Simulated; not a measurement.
# H2Al2Sr, r2SCAN: a self-consistent calculation at fixed positions

Program: an electronic-structure code (development build), plane waves with its own PAW datasets. The cell is a crystal's, with a point defect. It was generated, and needn't be a real material.

## Input

Lengths are in Å, energies in eV and positions fractional. Keys for the starting density, mixing and convergence are left out.

```yaml
crystal:
  lattice:
    - [2.247933, 4.079175, -0.001434]
    - [-2.207186, 4.05565, 0.10789]
    - [-0.114062, 0.064126, 4.656916]
  atoms:
    - { symbol: H, position: [0.328994, 0.348899, 0.117639] }
    - { symbol: Al, position: [0.686202, 0.662764, 0.894826] }
    - { symbol: Al, position: [0.32371, 0.356163, 0.432243] }
    - { symbol: H, position: [0.672318, 0.663802, 0.542749] }
    - { symbol: Sr, position: [0.994823, 0.994967, 0.007491] }
kpoints:
  mp_grid: { grid: [5, 5, 4], shift: [0.0, 0.0, 0.5] }
magnetization:
  spin_polarized: false
scf:
  occupations: { method: fermi_dirac }
  lower_state_search: "off"
hamiltonian:
  pseudopotentials: { kind: paw }
  xc: r2scan
basis:
  ecutwfc: 500
```

## Result

- Free energy: -4663.6372 eV per cell, -932.7274 eV per atom (its zero depends on the PAW datasets)
- Energy extrapolated to zero smearing: -4663.6131 eV per cell
- Valence electrons: 18
- k-points at the start of the run: 50
- Spin: not polarised

Electrons near each atom are the smooth valence density's integral over a sphere (radii in Å: H 0.66, Al 1.40, Sr 1.40). The spheres may overlap, only waves up to 11 Å⁻¹ are summed, and the values aren't ionic charges.

| Atom | Electrons |
|---|---|
| H 1 | 0.73 |
| Al 2 | 2.25 |
| Al 3 | 2.05 |
| H 4 | 0.62 |
| Sr 5 | 8.26 |

Long-wave Fourier components of the smooth valence density, as its integral over the cell times exp(-iG·r), in electrons:

| h k l | d, Å | Re | Im |
|---|---|---|---|
| 0 0 1 | 4.651 | 6.53 | -0.27 |
| 1 1 0 | 4.066 | 4.11 | 0.51 |
| 1 0 0 | 3.923 | 4.21 | 0.29 |
| 0 1 0 | 3.886 | 3.74 | 0.37 |
| 1 1 1 | 3.103 | 5.94 | 0.35 |
| 0 1 1 | 3.068 | 3.84 | -0.22 |
| 1 0 -1 | 3.045 | 5.84 | -0.03 |
| 1 1 -1 | 3.021 | 3.65 | 0.85 |
| 1 0 1 | 2.955 | 3.63 | -0.33 |
| 0 1 -1 | 2.903 | 5.33 | -0.28 |
| 2 1 0 | 2.327 | 4.35 | 0.24 |
| 0 0 2 | 2.326 | 3.79 | -1.44 |
| 1 2 0 | 2.304 | 4.20 | 0.22 |
| 1 -1 0 | 2.225 | 3.92 | 0.03 |

This state isn't known to be the ground state.
